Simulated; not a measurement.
# SiF6Ni2, PBE +U: a self-consistent calculation at fixed positions

Program: an electronic-structure code (development build), plane waves with its own PAW datasets. The cell is a known structure type with other elements put in, then strained and with its atoms displaced. It was generated, and needn't be a real material.

## Input

Lengths are in Å, energies in eV and positions fractional. Keys for the starting density, mixing and convergence are left out.

```yaml
crystal:
  lattice:
    - [5.971014, -0.206707, 0.066672]
    - [-3.164521, 5.117394, -0.039103]
    - [0.055213, -0.005514, 5.031691]
  atoms:
    - { symbol: Si, position: [0.987103, 0.983783, 0.026013] }
    - { symbol: F, position: [0.12349, 0.859589, 0.20021] }
    - { symbol: F, position: [0.137478, 0.270155, 0.194151] }
    - { symbol: F, position: [0.699601, 0.855213, 0.196958] }
    - { symbol: F, position: [0.862659, 0.152003, 0.783718] }
    - { symbol: F, position: [0.253464, 0.134588, 0.793378] }
    - { symbol: F, position: [0.863319, 0.727839, 0.787094] }
    - { symbol: Ni, position: [0.33336, 0.68259, 0.257594], spin: 2.0 }
    - { symbol: Ni, position: [0.668988, 0.346889, 0.747015], spin: -2.0 }
kpoints:
  mp_grid: { grid: [4, 4, 4], shift: [0.5, 0.5, 0.0] }
magnetization:
  spin_polarized: true
scf:
  occupations: { method: fermi_dirac }
hamiltonian:
  pseudopotentials: { kind: paw }
  xc: pbe
  hubbard:
    projectors: all-electron-ortho-atomic
    sites: [{ species: Ni, l: d, u_eff: 3.89 }]
basis:
  ecutwfc: 420
```

## Result

- Free energy: -17164.0100 eV per cell, -1907.1122 eV per atom (its zero depends on the PAW datasets)
- Energy extrapolated to zero smearing: -17164.0096 eV per cell
- Valence electrons: 82
- k-points at the start of the run: 32
- Spin: collinear
- Total spin moment of the cell: about 0.0 μB

Electrons near each atom are the smooth valence density's integral over a sphere (radii in Å: Si 1.40, F 0.96, Ni 1.38). The spheres may overlap, only waves up to 11 Å⁻¹ are summed, and the values aren't ionic charges. The spin moments are the program's own, from other spheres that don't overlap.

| Atom | Electrons | Spin moment, μB |
|---|---|---|
| Si 1 | 7.12 | 0.00 |
| F 2 | 6.81 | 0.00 |
| F 3 | 6.81 | 0.01 |
| F 4 | 6.83 | 0.01 |
| F 5 | 6.70 | -0.01 |
| F 6 | 6.77 | -0.01 |
| F 7 | 6.78 | -0.01 |
| Ni 8 | 17.37 | 0.88 |
| Ni 9 | 17.30 | -0.92 |

Long-wave Fourier components of the smooth valence density, as its integral over the cell times exp(-iG·r), in electrons:

| h k l | d, Å | Re | Im |
|---|---|---|---|
| 1 -1 0 | 5.286 | 0.78 | -0.70 |
| 0 0 1 | 5.031 | 12.0 | 0.35 |
| 0 1 0 | 5.005 | 0.83 | 1.49 |
| 1 0 0 | 4.969 | 1.47 | 0.35 |
| 1 -1 1 | 3.681 | 36.7 | 2.13 |
| 1 -1 -1 | 3.608 | -24.9 | -2.08 |
| 1 0 1 | 3.567 | -25.8 | 1.35 |
| 0 1 -1 | 3.550 | -26.4 | 2.25 |
| 0 1 1 | 3.546 | 36.9 | -2.75 |
| 1 0 -1 | 3.504 | 36.3 | -1.68 |
| 1 -2 0 | 3.002 | 19.9 | 4.68 |
| 2 -1 0 | 2.979 | 20.8 | -1.56 |
| 1 1 0 | 2.828 | 19.8 | -4.21 |
| 2 -2 0 | 2.643 | -23.8 | -4.03 |

This state isn't known to be the ground state.
